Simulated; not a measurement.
# Br6LiK2, a composed functional: a self-consistent calculation at fixed positions

Program: an electronic-structure code (development build), plane waves with its own PAW datasets. The cell is a known structure type with other elements put in, at an estimated volume. It was generated, and needn't be a real material.

## Input

Lengths are in Å, energies in eV and positions fractional. Keys for the starting density, mixing and convergence are left out.

```yaml
crystal:
  lattice:
    - [0.0, 5.229025, 5.229025]
    - [5.229025, 0.0, 5.229025]
    - [5.229025, 5.229025, 0.0]
  atoms:
    - { symbol: Br, position: [0.7518, 0.2482, 0.2482] }
    - { symbol: Br, position: [0.2482, 0.7518, 0.2482] }
    - { symbol: Br, position: [0.2482, 0.7518, 0.7518] }
    - { symbol: Br, position: [0.7518, 0.2482, 0.7518] }
    - { symbol: Br, position: [0.2482, 0.2482, 0.7518] }
    - { symbol: Br, position: [0.7518, 0.7518, 0.2482] }
    - { symbol: Li, position: [0.0, 0.0, 0.0] }
    - { symbol: K, position: [0.25, 0.25, 0.25] }
    - { symbol: K, position: [0.75, 0.75, 0.75] }
kpoints:
  mp_grid: { grid: [2, 2, 2], shift: [0, 0, 0] }
magnetization:
  spin_polarized: false
scf:
  occupations: { method: fermi_dirac }
hamiltonian:
  pseudopotentials: { kind: paw }
  xc: { preset: r2scan0, exx: 0.36 }
basis:
  ecutwfc: 500
```

## Result

The hybrid ran on the mesh above. Its free energy and density were then corrected to a 3×3×3 mesh, by adding the change that an r2SCAN run showed between the two meshes.

- Free energy: -20048.6836 eV per cell, -2227.6315 eV per atom (its zero depends on the PAW datasets)
- Valence electrons: 63
- k-points at the start of the run: 3
- Spin: not polarised

Electrons near each atom are the smooth valence density's integral over a sphere (radii in Å: Br 1.40, Li 1.40, K 1.40). The spheres may overlap, only waves up to 11 Å⁻¹ are summed, and the values aren't ionic charges.

| Atom | Electrons |
|---|---|
| Br 1 | 5.92 |
| Br 2 | 5.92 |
| Br 3 | 5.92 |
| Br 4 | 5.92 |
| Br 5 | 5.92 |
| Br 6 | 5.92 |
| Li 7 | 2.82 |
| K 8 | 7.78 |
| K 9 | 7.78 |

Long-wave Fourier components of the smooth valence density, as its integral over the cell times exp(-iG·r), in electrons:

| h k l | d, Å | Re | Im |
|---|---|---|---|
| 0 0 1 | 6.038 | 2.85 | 0.00 |
| 0 1 0 | 6.038 | 2.85 | 0.00 |
| 1 0 0 | 6.038 | 2.85 | 0.00 |
| 1 1 1 | 6.038 | 2.85 | 0.00 |
| 0 1 1 | 5.229 | -1.06 | 0.00 |
| 1 0 1 | 5.229 | -1.06 | 0.00 |
| 1 1 0 | 5.229 | -1.06 | 0.00 |
| 0 1 -1 | 3.697 | 6.04 | 0.00 |
| 1 0 -1 | 3.697 | 6.04 | 0.00 |
| 1 1 2 | 3.697 | 6.04 | 0.00 |
| 1 2 1 | 3.697 | 6.04 | 0.00 |
| 1 -1 0 | 3.697 | 6.04 | 0.00 |
| 2 1 1 | 3.697 | 6.04 | 0.00 |
| 0 1 2 | 3.153 | 1.79 | 0.00 |

This state isn't known to be the ground state.
